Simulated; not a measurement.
# YSnIn5, r2SCAN: a self-consistent calculation at fixed positions

Program: an electronic-structure code (development build), plane waves with its own PAW datasets. The cell is a known structure type with other elements put in, then strained and with its atoms displaced. It was generated, and needn't be a real material.

## Input

Lengths are in Å, energies in eV and positions fractional. Keys for the starting density, mixing and convergence are left out.

```yaml
crystal:
  lattice:
    - [4.83948, 0.028895, -0.189322]
    - [0.028895, 4.608101, 0.053507]
    - [-0.306085, 0.086507, 7.439188]
  atoms:
    - { symbol: "Y", position: [0.015127, 0.007361, 0.993551] }
    - { symbol: Sn, position: [0.003628, 0.976691, 0.498128] }
    - { symbol: In, position: [0.528897, 0.503363, 0.996851] }
    - { symbol: In, position: [0.971572, 0.521334, 0.285816] }
    - { symbol: In, position: [0.468314, 0.012072, 0.303082] }
    - { symbol: In, position: [0.000951, 0.501564, 0.695172] }
    - { symbol: In, position: [0.497607, 0.998022, 0.708317] }
kpoints:
  mp_grid: { grid: [4, 4, 3], shift: [0.0, 0.5, 0.0] }
magnetization:
  spin_polarized: false
scf:
  occupations: { method: fermi_dirac }
  lower_state_search: "off"
hamiltonian:
  pseudopotentials: { kind: paw }
  xc: r2scan
basis:
  ecutwfc: 500
```

## Result

- Free energy: -37956.7294 eV per cell, -5422.3899 eV per atom (its zero depends on the PAW datasets)
- Energy extrapolated to zero smearing: -37956.6675 eV per cell
- Valence electrons: 90
- k-points at the start of the run: 24
- Spin: not polarised

Electrons near each atom are the smooth valence density's integral over a sphere (radii in Å: Y 1.40, Sn 1.40, In 1.40). The spheres may overlap, only waves up to 11 Å⁻¹ are summed, and the values aren't ionic charges.

| Atom | Electrons |
|---|---|
| Y 1 | 8.88 |
| Sn 2 | 12.58 |
| In 3 | 11.51 |
| In 4 | 11.64 |
| In 5 | 11.58 |
| In 6 | 11.65 |
| In 7 | 11.58 |

Long-wave Fourier components of the smooth valence density, as its integral over the cell times exp(-iG·r), in electrons:

| h k l | d, Å | Re | Im |
|---|---|---|---|
| 0 0 1 | 7.420 | -4.81 | 0.32 |
| 1 0 0 | 4.827 | 8.78 | 0.41 |
| 0 1 0 | 4.607 | 8.29 | 2.23 |
| 1 0 -1 | 4.204 | -12.5 | 2.13 |
| 0 1 1 | 3.957 | -12.2 | -1.25 |
| 1 0 1 | 3.905 | -12.1 | 0.98 |
| 0 1 -1 | 3.873 | -12.9 | -2.07 |
| 0 0 2 | 3.710 | -4.71 | 0.38 |
| 1 1 0 | 3.356 | -10.4 | -2.89 |
| 1 -1 0 | 3.310 | -9.61 | -7.90 |
| 1 -1 -1 | 3.108 | 17.8 | 1.43 |
| 1 1 -1 | 3.103 | 14.6 | -3.28 |
| 1 0 -2 | 3.063 | 5.60 | 2.90 |
| 1 1 1 | 3.014 | 12.1 | -2.58 |

This state isn't known to be the ground state.
